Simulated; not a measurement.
# O4Ni2Na2, revPBE: a self-consistent calculation at fixed positions

Program: an electronic-structure code (development build), plane waves with its own PAW datasets. The cell is strained, with displaced atoms. It was generated, and needn't be a real material.

## Input

Lengths are in Å, energies in eV and positions fractional. Keys for the starting density, mixing and convergence are left out.

```yaml
crystal:
  lattice:
    - [2.776227, 4.419707, 0.00126]
    - [2.775946, -1.473061, 0.015266]
    - [-0.75999, -1.460406, -5.37807]
  atoms:
    - { symbol: O, position: [0.237384, 0.517684, 0.212332] }
    - { symbol: O, position: [0.712272, 0.044949, 0.210043] }
    - { symbol: O, position: [0.243864, 0.026045, 0.798461] }
    - { symbol: O, position: [0.758495, 0.459075, 0.800969] }
    - { symbol: Ni, position: [0.999478, 0.990302, 0.980262] }
    - { symbol: Ni, position: [0.510908, 0.468009, 0.999222] }
    - { symbol: Na, position: [0.487802, 0.006832, 0.532925] }
    - { symbol: Na, position: [0.986591, 0.5347, 0.495251] }
kpoints:
  mp_grid: { grid: [4, 6, 4], shift: [0.0, 0.5, 0.5] }
magnetization:
  spin_polarized: false
scf:
  occupations: { method: cold, width: 0.1288 }
  lower_state_search: "off"
hamiltonian:
  pseudopotentials: { kind: paw }
  xc: revpbe
basis:
  ecutwfc: 420
```

## Result

- Free energy: -16935.7045 eV per cell, -2116.9631 eV per atom (its zero depends on the PAW datasets)
- Energy extrapolated to zero smearing: -16935.6952 eV per cell
- Valence electrons: 78
- k-points at the start of the run: 48
- Spin: not polarised

Electrons near each atom are the smooth valence density's integral over a sphere (radii in Å: O 0.95, Ni 1.38, Na 1.40). The spheres may overlap, only waves up to 11 Å⁻¹ are summed, and the values aren't ionic charges.

| Atom | Electrons |
|---|---|
| O 1 | 5.53 |
| O 2 | 5.58 |
| O 3 | 5.61 |
| O 4 | 5.62 |
| Ni 5 | 17.83 |
| Ni 6 | 17.90 |
| Na 7 | 8.50 |
| Na 8 | 8.46 |

Long-wave Fourier components of the smooth valence density, as its integral over the cell times exp(-iG·r), in electrons:

| h k l | d, Å | Re | Im |
|---|---|---|---|
| 0 0 1 | 5.378 | 22.6 | 3.22 |
| 1 0 0 | 4.978 | -0.31 | 1.04 |
| 1 0 -1 | 4.341 | -0.28 | -0.17 |
| 1 0 1 | 3.214 | -0.24 | 2.20 |
| 0 1 0 | 3.134 | 0.36 | -3.44 |
| 1 1 0 | 2.747 | 13.5 | 3.24 |
| 0 1 1 | 2.731 | 1.12 | -0.34 |
| 1 0 -2 | 2.722 | 0.71 | -5.27 |
| 0 0 2 | 2.689 | 23.1 | 2.05 |
| 0 1 -1 | 2.684 | -0.87 | -6.80 |
| 1 1 -1 | 2.603 | 22.0 | 0.82 |
| 1 -1 0 | 2.566 | 9.10 | -6.96 |
| 2 0 -1 | 2.562 | 10.9 | -6.48 |
| 2 0 0 | 2.489 | 21.5 | -1.90 |

This state isn't known to be the ground state.
